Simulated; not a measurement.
# HgCs2Br6, PBE: a self-consistent calculation at fixed positions

Program: an electronic-structure code (development build), plane waves with its own PAW datasets. The cell is a known structure type with other elements put in, at an estimated volume. It was generated, and needn't be a real material.

## Input

Lengths are in Å, energies in eV and positions fractional. Keys for the starting density, mixing and convergence are left out.

```yaml
crystal:
  lattice:
    - [0.0, 5.353231, 5.353231]
    - [5.353231, 0.0, 5.353231]
    - [5.353231, 5.353231, 0.0]
  atoms:
    - { symbol: Hg, position: [0.0, 0.0, 0.0] }
    - { symbol: Cs, position: [0.25, 0.25, 0.25] }
    - { symbol: Cs, position: [0.75, 0.75, 0.75] }
    - { symbol: Br, position: [0.77, 0.23, 0.23] }
    - { symbol: Br, position: [0.23, 0.77, 0.23] }
    - { symbol: Br, position: [0.23, 0.77, 0.77] }
    - { symbol: Br, position: [0.77, 0.23, 0.77] }
    - { symbol: Br, position: [0.23, 0.23, 0.77] }
    - { symbol: Br, position: [0.77, 0.77, 0.23] }
kpoints:
  mp_grid: { grid: [3, 3, 3], shift: [0.0, 0.0, 0.0] }
magnetization:
  spin_polarized: false
scf:
  occupations: { method: fermi_dirac }
  lower_state_search: "off"
hamiltonian:
  pseudopotentials: { kind: paw }
  xc: pbe
basis:
  ecutwfc: 420
```

## Result

- Free energy: -41860.3958 eV per cell, -4651.1551 eV per atom (its zero depends on the PAW datasets)
- Energy extrapolated to zero smearing: -41860.3138 eV per cell
- Valence electrons: 80
- k-points at the start of the run: 4
- Spin: not polarised

Electrons near each atom are the smooth valence density's integral over a sphere (radii in Å: Hg 1.40, Cs 1.40, Br 1.40). The spheres may overlap, only waves up to 11 Å⁻¹ are summed, and the values aren't ionic charges.

| Atom | Electrons |
|---|---|
| Hg 1 | 19.00 |
| Cs 2 | 6.69 |
| Cs 3 | 6.69 |
| Br 4 | 6.12 |
| Br 5 | 6.12 |
| Br 6 | 6.12 |
| Br 7 | 6.12 |
| Br 8 | 6.12 |
| Br 9 | 6.12 |

Long-wave Fourier components of the smooth valence density, as its integral over the cell times exp(-iG·r), in electrons:

| h k l | d, Å | Re | Im |
|---|---|---|---|
| 0 1 0 | 6.181 | 21.8 | 0.00 |
| 1 0 0 | 6.181 | 21.8 | 0.00 |
| 1 1 1 | 6.181 | 21.8 | 0.00 |
| 0 0 1 | 6.181 | 21.8 | 0.00 |
| 0 1 1 | 5.353 | 15.6 | 0.00 |
| 1 0 1 | 5.353 | 15.6 | 0.00 |
| 1 1 0 | 5.353 | 15.6 | 0.00 |
| 1 1 2 | 3.785 | 15.6 | 0.00 |
| 1 2 1 | 3.785 | 15.6 | 0.00 |
| 1 -1 0 | 3.785 | 15.6 | 0.00 |
| 2 1 1 | 3.785 | 15.6 | 0.00 |
| 0 1 -1 | 3.785 | 15.6 | 0.00 |
| 1 0 -1 | 3.785 | 15.6 | 0.00 |
| 1 -1 1 | 3.228 | 12.3 | 0.00 |

This state isn't known to be the ground state.
